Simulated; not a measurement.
# Ba2PdO3, a composed functional: a self-consistent calculation at fixed positions

Program: an electronic-structure code (development build), plane waves with its own PAW datasets. The cell is strained, with displaced atoms. It was generated, and needn't be a real material.

## Input

Lengths are in Å, energies in eV and positions fractional. Keys for the starting density, mixing and convergence are left out.

```yaml
crystal:
  lattice:
    - [-0.013391, -0.011763, 3.82488]
    - [0.006169, -4.071857, 0.01251]
    - [6.709414, 2.031728, -1.94197]
  atoms:
    - { symbol: Ba, position: [0.329917, 0.349352, 0.683154] }
    - { symbol: Ba, position: [0.6486, 0.657024, 0.288363] }
    - { symbol: Pd, position: [0.965816, 0.021363, 0.017776] }
    - { symbol: O, position: [0.044923, 0.54427, 0.026] }
    - { symbol: O, position: [0.143045, 0.148762, 0.287773] }
    - { symbol: O, position: [0.856049, 0.868628, 0.687502] }
kpoints:
  mp_grid: { grid: [5, 5, 3], shift: [0.0, 0.0, 0.0] }
magnetization:
  spin_polarized: false
scf:
  occupations: { method: tetrahedron }
  lower_state_search: "off"
hamiltonian:
  pseudopotentials: { kind: paw }
  xc: { exchange: r2scan, correlation: pbesol }
basis:
  ecutwfc: 500
```

## Result

- Free energy: -20657.7225 eV per cell, -3442.9538 eV per atom (its zero depends on the PAW datasets)
- Valence electrons: 56
- k-points at the start of the run: 38
- Spin: not polarised

Electrons near each atom are the smooth valence density's integral over a sphere (radii in Å: Ba 1.40, Pd 1.40, O 0.95). The spheres may overlap, only waves up to 11 Å⁻¹ are summed, and the values aren't ionic charges.

| Atom | Electrons |
|---|---|
| Ba 1 | 7.39 |
| Ba 2 | 7.46 |
| Pd 3 | 17.76 |
| O 4 | 5.72 |
| O 5 | 5.79 |
| O 6 | 5.64 |

Long-wave Fourier components of the smooth valence density, as its integral over the cell times exp(-iG·r), in electrons:

| h k l | d, Å | Re | Im |
|---|---|---|---|
| 0 0 1 | 6.706 | 13.3 | -3.46 |
| 0 1 0 | 3.900 | 9.42 | -0.57 |
| 0 1 -1 | 3.893 | 8.03 | 0.12 |
| 1 0 -1 | 3.685 | 17.2 | 3.30 |
| 1 0 0 | 3.671 | 19.0 | 1.16 |
| 0 0 2 | 3.353 | 2.47 | -6.71 |
| 0 1 1 | 3.015 | 5.27 | -0.60 |
| 0 1 -2 | 3.006 | 4.78 | 1.35 |
| 1 0 -2 | 2.916 | 12.1 | 5.59 |
| 1 0 1 | 2.896 | 12.9 | -0.42 |
| 1 1 -1 | 2.796 | 21.3 | 2.41 |
| 1 -1 0 | 2.779 | 20.4 | 4.79 |
| 1 1 -2 | 2.584 | 1.04 | 4.86 |
| 1 1 0 | 2.578 | 2.92 | 3.00 |

This state isn't known to be the ground state.
